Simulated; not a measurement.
# YbB2H3, PBE: a self-consistent calculation at fixed positions

Program: an electronic-structure code (development build), plane waves with its own PAW datasets. The cell is a known structure type with other elements put in, then strained and with its atoms displaced. It was generated, and needn't be a real material.

## Input

Lengths are in Å, energies in eV and positions fractional. Keys for the starting density, mixing and convergence are left out.

```yaml
crystal:
  lattice:
    - [2.413363, 4.237738, 0.005595]
    - [-2.408497, 4.234929, -0.015801]
    - [0.011781, -0.003245, 2.692851]
  atoms:
    - { symbol: Yb, position: [0.998954, 0.996328, 0.012664] }
    - { symbol: B, position: [0.339462, 0.319912, 0.987002] }
    - { symbol: B, position: [0.669003, 0.648012, 0.013346] }
    - { symbol: H, position: [0.5036, 0.511997, 0.482167] }
    - { symbol: H, position: [0.514486, 0.00928, 0.500168] }
    - { symbol: H, position: [0.008549, 0.494208, 0.488737] }
kpoints:
  mp_grid: { grid: [4, 4, 7], shift: [0.5, 0.0, 0.5] }
magnetization:
  spin_polarized: false
scf:
  occupations: { method: fermi_dirac }
  lower_state_search: "off"
hamiltonian:
  pseudopotentials: { kind: paw }
  xc: pbe
basis:
  ecutwfc: 420
```

## Result

- Free energy: -14147.1072 eV per cell, -2357.8512 eV per atom (its zero depends on the PAW datasets)
- Energy extrapolated to zero smearing: -14147.0620 eV per cell
- Valence electrons: 33
- k-points at the start of the run: 56
- Spin: not polarised

Electrons near each atom are the smooth valence density's integral over a sphere (radii in Å: Yb 1.40, B 1.15, H 0.66). The spheres may overlap, only waves up to 11 Å⁻¹ are summed, and the values aren't ionic charges.

| Atom | Electrons |
|---|---|
| Yb 1 | 22.27 |
| B 2 | 2.31 |
| B 3 | 2.31 |
| H 4 | 0.55 |
| H 5 | 0.54 |
| H 6 | 0.54 |

Long-wave Fourier components of the smooth valence density, as its integral over the cell times exp(-iG·r), in electrons:

| h k l | d, Å | Re | Im |
|---|---|---|---|
| 1 1 0 | 4.236 | 16.7 | 0.49 |
| 1 0 0 | 4.193 | 16.5 | 0.24 |
| 0 1 0 | 4.189 | 16.5 | 0.22 |
| 0 0 1 | 2.693 | 15.7 | -1.32 |
| 2 1 0 | 2.438 | 15.4 | 0.56 |
| 1 2 0 | 2.436 | 15.3 | 1.24 |
| 1 -1 0 | 2.411 | 15.2 | -0.34 |
| 1 1 -1 | 2.275 | 13.3 | 1.41 |
| 0 1 -1 | 2.274 | 13.1 | 1.21 |
| 1 0 1 | 2.272 | 13.3 | -0.97 |
| 1 1 1 | 2.270 | 13.1 | -0.78 |
| 1 0 -1 | 2.259 | 13.0 | 1.12 |
| 0 1 1 | 2.256 | 13.2 | -0.72 |
| 2 2 0 | 2.118 | 13.3 | 0.45 |

This state isn't known to be the ground state.
